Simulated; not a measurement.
# Pb2Pd4Pr4, a composed functional: a self-consistent calculation at fixed positions

Program: an electronic-structure code (development build), plane waves with its own PAW datasets. The cell matches entry 1532872 of the Crystallography Open Database, at 0.977 times its volume per atom.

## Input

Lengths are in Å, energies in eV and positions fractional. Keys for the starting density, mixing and convergence are left out.

```yaml
crystal:
  lattice:
    - [7.817261, 0.0, 0.0]
    - [0.0, 7.817261, 0.0]
    - [0.0, 0.0, 3.806865]
  atoms:
    - { symbol: Pb, position: [0.0, 0.0, 0.0] }
    - { symbol: Pb, position: [0.5, 0.5, 0.0] }
    - { symbol: Pd, position: [0.377, 0.877, 0.0] }
    - { symbol: Pd, position: [0.123, 0.377, 0.0] }
    - { symbol: Pd, position: [0.623, 0.123, 0.0] }
    - { symbol: Pd, position: [0.877, 0.623, 0.0] }
    - { symbol: Pr, position: [0.1763, 0.6763, 0.5] }
    - { symbol: Pr, position: [0.3237, 0.1763, 0.5] }
    - { symbol: Pr, position: [0.8237, 0.3237, 0.5] }
    - { symbol: Pr, position: [0.6763, 0.8237, 0.5] }
kpoints:
  mp_grid: { grid: [3, 3, 5], shift: [0.0, 0.0, 0.0] }
magnetization:
  spin_polarized: false
scf:
  occupations: { method: fermi_dirac, width: 0.0133 }
  lower_state_search: "off"
hamiltonian:
  pseudopotentials: { kind: paw }
  xc: { exchange: b88, correlation: vwn5 }
basis:
  ecutwfc: 420
```

## Result

- Free energy: -80385.2860 eV per cell, -8038.5286 eV per atom (its zero depends on the PAW datasets)
- Energy extrapolated to zero smearing: -80385.2692 eV per cell
- Valence electrons: 152
- k-points at the start of the run: 9
- Spin: not polarised

Electrons near each atom are the smooth valence density's integral over a sphere (radii in Å: Pb 1.40, Pd 1.40, Pr 1.40). The spheres may overlap, only waves up to 11 Å⁻¹ are summed, and the values aren't ionic charges.

| Atom | Electrons |
|---|---|
| Pb 1 | 12.18 |
| Pb 2 | 12.18 |
| Pd 3 | 17.44 |
| Pd 4 | 17.44 |
| Pd 5 | 17.44 |
| Pd 6 | 17.44 |
| Pr 7 | 10.52 |
| Pr 8 | 10.52 |
| Pr 9 | 10.52 |
| Pr 10 | 10.52 |

Long-wave Fourier components of the smooth valence density, as its integral over the cell times exp(-iG·r), in electrons:

| h k l | d, Å | Re | Im |
|---|---|---|---|
| 1 1 0 | 5.528 | -17.3 | 0.00 |
| 1 -1 0 | 5.528 | -17.3 | 0.00 |
| 0 2 0 | 3.909 | 1.98 | 0.00 |
| 2 0 0 | 3.909 | 1.98 | 0.00 |
| 0 0 1 | 3.807 | 43.6 | 0.00 |
| 1 2 0 | 3.496 | 16.9 | 0.00 |
| 1 -2 0 | 3.496 | -16.9 | 0.00 |
| 2 1 0 | 3.496 | -16.9 | 0.00 |
| 2 -1 0 | 3.496 | 16.9 | 0.00 |
| 1 1 1 | 3.135 | -4.31 | 0.00 |
| 1 1 -1 | 3.135 | -4.31 | 0.00 |
| 1 -1 1 | 3.135 | -4.31 | 0.00 |
| 1 -1 -1 | 3.135 | -4.31 | 0.00 |
| 2 2 0 | 2.764 | 21.0 | 0.00 |

This state isn't known to be the ground state.
